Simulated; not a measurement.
# O3PbTi, a composed functional: a self-consistent calculation at fixed positions

Program: an electronic-structure code (development build), plane waves with its own PAW datasets. The cell is strained, with displaced atoms. It was generated, and needn't be a real material.

## Input

Lengths are in Å, energies in eV and positions fractional. Keys for the starting density, mixing and convergence are left out.

```yaml
crystal:
  lattice:
    - [4.17504926, -0.03917564, 0.01883448]
    - [-0.03917564, 4.12785958, -0.00310109]
    - [0.01994847, -0.00328451, 4.25009025]
  atoms:
    - { symbol: O, position: [0.50481726, 0.98591086, 0.61987636] }
    - { symbol: O, position: [0.01024415, 0.4960914, 0.62972358] }
    - { symbol: O, position: [0.51236014, 0.51373604, 0.13211423] }
    - { symbol: Pb, position: [0.00726627, 0.00579302, 0.02693531] }
    - { symbol: Ti, position: [0.47999743, 0.50556335, 0.56074037], spin: 1.0 }
kpoints:
  mp_grid: { grid: [3, 3, 3], shift: [0, 0, 0] }
magnetization:
  spin_polarized: true
scf:
  occupations: { method: fermi_dirac }
hamiltonian:
  pseudopotentials: { kind: paw }
  xc:
    exchange: pbe
    correlation: pbe
    exx: [{ coeff: 0.292, omega: 0.498 }, { coeff: 0.045 }]
basis:
  ecutwfc: 420
```

## Result

The hybrid ran on the mesh above. Its free energy and density were then corrected to a 4×4×4 mesh, by adding the change that a PBE run showed between the two meshes.

- Free energy: -16113.8452 eV per cell, -3222.7690 eV per atom (its zero depends on the PAW datasets)
- Valence electrons: 44
- k-points at the start of the run: 14
- Spin: collinear, with every site's spin moment under 0.01 μB

Electrons near each atom are the smooth valence density's integral over a sphere (radii in Å: O 0.95, Pb 1.40, Ti 1.40). The spheres may overlap, only waves up to 11 Å⁻¹ are summed, and the values aren't ionic charges.

| Atom | Electrons |
|---|---|
| O 1 | 5.65 |
| O 2 | 5.65 |
| O 3 | 5.66 |
| Pb 4 | 11.67 |
| Ti 5 | 11.32 |

Long-wave Fourier components of the smooth valence density, as the integral over the cell of the density times exp(-iG·r), in electrons:

| h k l | d, Å | Re | Im |
|---|---|---|---|
| 0 0 1 | 4.250 | -2.51 | 5.15 |
| 1 0 0 | 4.174 | -4.26 | -1.32 |
| 0 1 0 | 4.127 | -4.31 | 0.76 |
| 1 0 1 | 2.992 | 11.6 | 0.53 |
| 1 0 -1 | 2.965 | 10.2 | 1.13 |
| 1 -1 0 | 2.963 | 9.75 | 2.07 |
| 0 1 -1 | 2.963 | 10.6 | 0.27 |
| 0 1 1 | 2.959 | 10.5 | -1.17 |
| 1 1 0 | 2.908 | 9.51 | -0.77 |
| 1 -1 1 | 2.439 | 7.40 | -8.60 |
| 1 -1 -1 | 2.422 | 9.18 | 5.55 |
| 1 1 1 | 2.406 | 7.40 | -8.26 |
| 1 1 -1 | 2.394 | 8.74 | 5.60 |
| 0 0 2 | 2.125 | 7.86 | -14.9 |

This state isn't known to be the ground state. A hybrid can settle in a wrong state on a partly filled d or f shell, so these values are doubtful.
